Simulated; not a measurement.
# HgCu2I4, PBE: a self-consistent calculation at fixed positions

Program: an electronic-structure code (development build), plane waves with its own PAW datasets. The cell is strained, with displaced atoms. It was generated, and needn't be a real material.

## Input

Lengths are in Å, energies in eV and positions fractional. Keys for the starting density, mixing and convergence are left out.

```yaml
crystal:
  lattice:
    - [6.014933, -0.004468, 0.021556]
    - [-0.004468, 6.011165, -0.005931]
    - [0.021751, -0.005984, 5.987918]
  atoms:
    - { symbol: Hg, position: [0.021462, 0.017562, 0.026428] }
    - { symbol: Cu, position: [0.003401, 0.506073, 0.489506] }
    - { symbol: Cu, position: [0.53119, 0.010818, 0.487292] }
    - { symbol: I, position: [0.247329, 0.228316, 0.251912] }
    - { symbol: I, position: [0.270429, 0.72574, 0.692336] }
    - { symbol: I, position: [0.758854, 0.739112, 0.301611] }
    - { symbol: I, position: [0.758234, 0.240489, 0.730421] }
kpoints:
  mp_grid: { grid: [3, 3, 3], shift: [0.0, 0.5, 0.5] }
magnetization:
  spin_polarized: false
scf:
  occupations: { method: fermi_dirac }
  lower_state_search: "off"
hamiltonian:
  pseudopotentials: { kind: paw }
  xc: pbe
basis:
  ecutwfc: 420
```

## Result

- Free energy: -57114.7122 eV per cell, -8159.2446 eV per atom (its zero depends on the PAW datasets)
- Energy extrapolated to zero smearing: -57114.7119 eV per cell
- Valence electrons: 126
- k-points at the start of the run: 14
- Spin: not polarised

Electrons near each atom are the smooth valence density's integral over a sphere (radii in Å: Hg 1.40, Cu 1.40, I 1.40). The spheres may overlap, only waves up to 11 Å⁻¹ are summed, and the values aren't ionic charges.

| Atom | Electrons |
|---|---|
| Hg 1 | 18.84 |
| Cu 2 | 18.84 |
| Cu 3 | 18.77 |
| I 4 | 15.39 |
| I 5 | 15.19 |
| I 6 | 15.27 |
| I 7 | 15.21 |

Long-wave Fourier components of the smooth valence density, as the integral over the cell of the density times exp(-iG·r), in electrons:

| h k l | d, Å | Re | Im |
|---|---|---|---|
| 1 0 0 | 6.015 | 17.6 | 0.78 |
| 0 1 0 | 6.011 | 16.9 | -2.40 |
| 0 0 1 | 5.988 | -29.7 | -5.68 |
| 1 0 1 | 4.259 | 13.4 | -10.0 |
| 1 -1 0 | 4.255 | -16.8 | 3.30 |
| 1 1 0 | 4.249 | -17.0 | -0.20 |
| 0 1 -1 | 4.246 | 16.0 | -3.30 |
| 0 1 1 | 4.238 | 15.9 | -12.8 |
| 1 0 -1 | 4.228 | 16.5 | -1.77 |
| 1 -1 1 | 3.479 | 39.2 | -46.2 |
| 1 1 1 | 3.471 | 39.5 | 35.4 |
| 1 1 -1 | 3.459 | 44.2 | -51.9 |
| 1 -1 -1 | 3.458 | 52.6 | 40.3 |
| 2 0 0 | 3.007 | 0.05 | -5.17 |

This state isn't known to be the ground state.
